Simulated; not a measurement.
# BaMoP2O8, PBE: a self-consistent calculation at fixed positions

Program: an electronic-structure code (development build), plane waves with its own PAW datasets. The cell is a slab in vacuum. It was generated, and needn't be a real material.

## Input

Lengths are in Å, energies in eV and positions fractional. Keys for the starting density, mixing and convergence are left out.

```yaml
crystal:
  lattice:
    - [4.890388, 0.0, 0.0]
    - [0.578066, 7.769616, 0.0]
    - [0.0, 0.0, 14.073749]
  atoms:
    - { symbol: Ba, position: [0.049215, 0.009454, 0.042153] }
    - { symbol: Mo, position: [0.038576, 0.500274, 0.038133] }
    - { symbol: P, position: [0.928799, 0.716084, 0.241218] }
    - { symbol: P, position: [0.547308, 0.292713, 0.158295] }
    - { symbol: O, position: [0.925983, 0.687764, 0.13345] }
    - { symbol: O, position: [0.838483, 0.324755, 0.117723] }
    - { symbol: O, position: [0.557018, 0.324672, 0.270738] }
    - { symbol: O, position: [0.604302, 0.689251, 0.27973] }
    - { symbol: O, position: [0.105585, 0.562896, 0.282797] }
    - { symbol: O, position: [0.344151, 0.437651, 0.11301] }
    - { symbol: O, position: [0.990352, 0.902351, 0.259771] }
    - { symbol: O, position: [0.475128, 0.116933, 0.148882] }
kpoints:
  mp_grid: { grid: [4, 3, 1], shift: [0.5, 0.5, 0.0] }
magnetization:
  spin_polarized: false
scf:
  occupations: { method: fermi_dirac }
  lower_state_search: "off"
hamiltonian:
  pseudopotentials: { kind: paw }
  xc: pbe
basis:
  ecutwfc: 420
```

## Result

- Free energy: -16949.8268 eV per cell, -1412.4856 eV per atom (its zero depends on the PAW datasets)
- Energy extrapolated to zero smearing: -16949.5576 eV per cell
- Valence electrons: 82
- k-points at the start of the run: 6
- Spin: not polarised

Electrons near each atom are the smooth valence density's integral over a sphere (radii in Å: Ba 1.40, Mo 1.40, P 1.39, O 0.95). The spheres may overlap, only waves up to 11 Å⁻¹ are summed, and the values aren't ionic charges.

| Atom | Electrons |
|---|---|
| Ba 1 | 7.28 |
| Mo 2 | 12.75 |
| P 3 | 9.14 |
| P 4 | 9.57 |
| O 5 | 5.88 |
| O 6 | 5.84 |
| O 7 | 5.61 |
| O 8 | 5.47 |
| O 9 | 5.69 |
| O 10 | 5.88 |
| O 11 | 5.74 |
| O 12 | 5.92 |

Long-wave Fourier components of the smooth valence density, as its integral over the cell times exp(-iG·r), in electrons:

| h k l | d, Å | Re | Im |
|---|---|---|---|
| 0 0 1 | 14.074 | 37.3 | -55.2 |
| 0 1 0 | 7.770 | -17.8 | -0.57 |
| 0 0 2 | 7.037 | -11.1 | -29.4 |
| 0 1 1 | 6.802 | -6.41 | 3.56 |
| 0 1 -1 | 6.802 | -10.4 | -18.2 |
| 0 1 2 | 5.216 | -10.7 | -2.26 |
| 0 1 -2 | 5.216 | 9.22 | -12.7 |
| 1 0 0 | 4.877 | 15.8 | 1.64 |
| 0 0 3 | 4.691 | 2.19 | -3.45 |
| 1 0 1 | 4.608 | 18.4 | -6.39 |
| 1 0 -1 | 4.608 | 9.81 | 1.05 |
| 1 1 0 | 4.276 | -5.43 | 18.2 |
| 1 1 1 | 4.091 | 8.93 | 7.08 |
| 1 1 -1 | 4.091 | -21.4 | 4.38 |

This state isn't known to be the ground state.
